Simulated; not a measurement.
# Hf2Ge2Er, PBE: a self-consistent calculation at fixed positions

Program: an electronic-structure code (development build), plane waves with its own PAW datasets. The cell is a known structure type with other elements put in, at an estimated volume. It was generated, and needn't be a real material.

## Input

Lengths are in Å, energies in eV and positions fractional. Keys for the starting density, mixing and convergence are left out.

```yaml
crystal:
  lattice:
    - [0.0, 4.208293, 0.0]
    - [4.208293, 0.0, 0.0]
    - [2.104146, 2.104146, -5.57449]
  atoms:
    - { symbol: Hf, position: [0.75, 0.25, 0.5] }
    - { symbol: Hf, position: [0.25, 0.75, 0.5] }
    - { symbol: Ge, position: [0.375, 0.375, 0.25] }
    - { symbol: Ge, position: [0.625, 0.625, 0.75] }
    - { symbol: Er, position: [0.0, 0.0, 0.0] }
kpoints:
  mp_grid: { grid: [5, 5, 3], shift: [0.0, 0.0, 0.0] }
magnetization:
  spin_polarized: false
scf:
  occupations: { method: tetrahedron }
  lower_state_search: "off"
hamiltonian:
  pseudopotentials: { kind: paw }
  xc: pbe
basis:
  ecutwfc: 420
```

## Result

- Free energy: -52119.3967 eV per cell, -10423.8793 eV per atom (its zero depends on the PAW datasets)
- Valence electrons: 102
- k-points at the start of the run: 24
- Spin: not polarised

Electrons near each atom are the smooth valence density's integral over a sphere (radii in Å: Hf 1.40, Ge 1.40, Er 1.40). The spheres may overlap, only waves up to 11 Å⁻¹ are summed, and the values aren't ionic charges.

| Atom | Electrons |
|---|---|
| Hf 1 | 24.45 |
| Hf 2 | 24.45 |
| Ge 3 | 13.53 |
| Ge 4 | 13.53 |
| Er 5 | 19.92 |

Long-wave Fourier components of the smooth valence density, as its integral over the cell times exp(-iG·r), in electrons:

| h k l | d, Å | Re | Im |
|---|---|---|---|
| 0 0 1 | 5.574 | -26.6 | 0.00 |
| 0 1 0 | 3.937 | 1.16 | 0.00 |
| 0 1 1 | 3.937 | 1.16 | 0.00 |
| 1 0 0 | 3.937 | 1.16 | 0.00 |
| 1 0 1 | 3.937 | 1.16 | 0.00 |
| 1 1 1 | 2.976 | -0.77 | 0.00 |
| 1 -1 0 | 2.976 | -0.77 | 0.00 |
| 0 0 2 | 2.787 | 28.2 | 0.00 |
| 0 1 2 | 2.786 | 27.0 | 0.00 |
| 0 1 -1 | 2.786 | 27.0 | 0.00 |
| 1 0 2 | 2.786 | 27.0 | 0.00 |
| 1 0 -1 | 2.786 | 27.0 | 0.00 |
| 1 1 0 | 2.625 | 44.8 | 0.00 |
| 1 -1 1 | 2.625 | 44.8 | 0.00 |

This state isn't known to be the ground state.
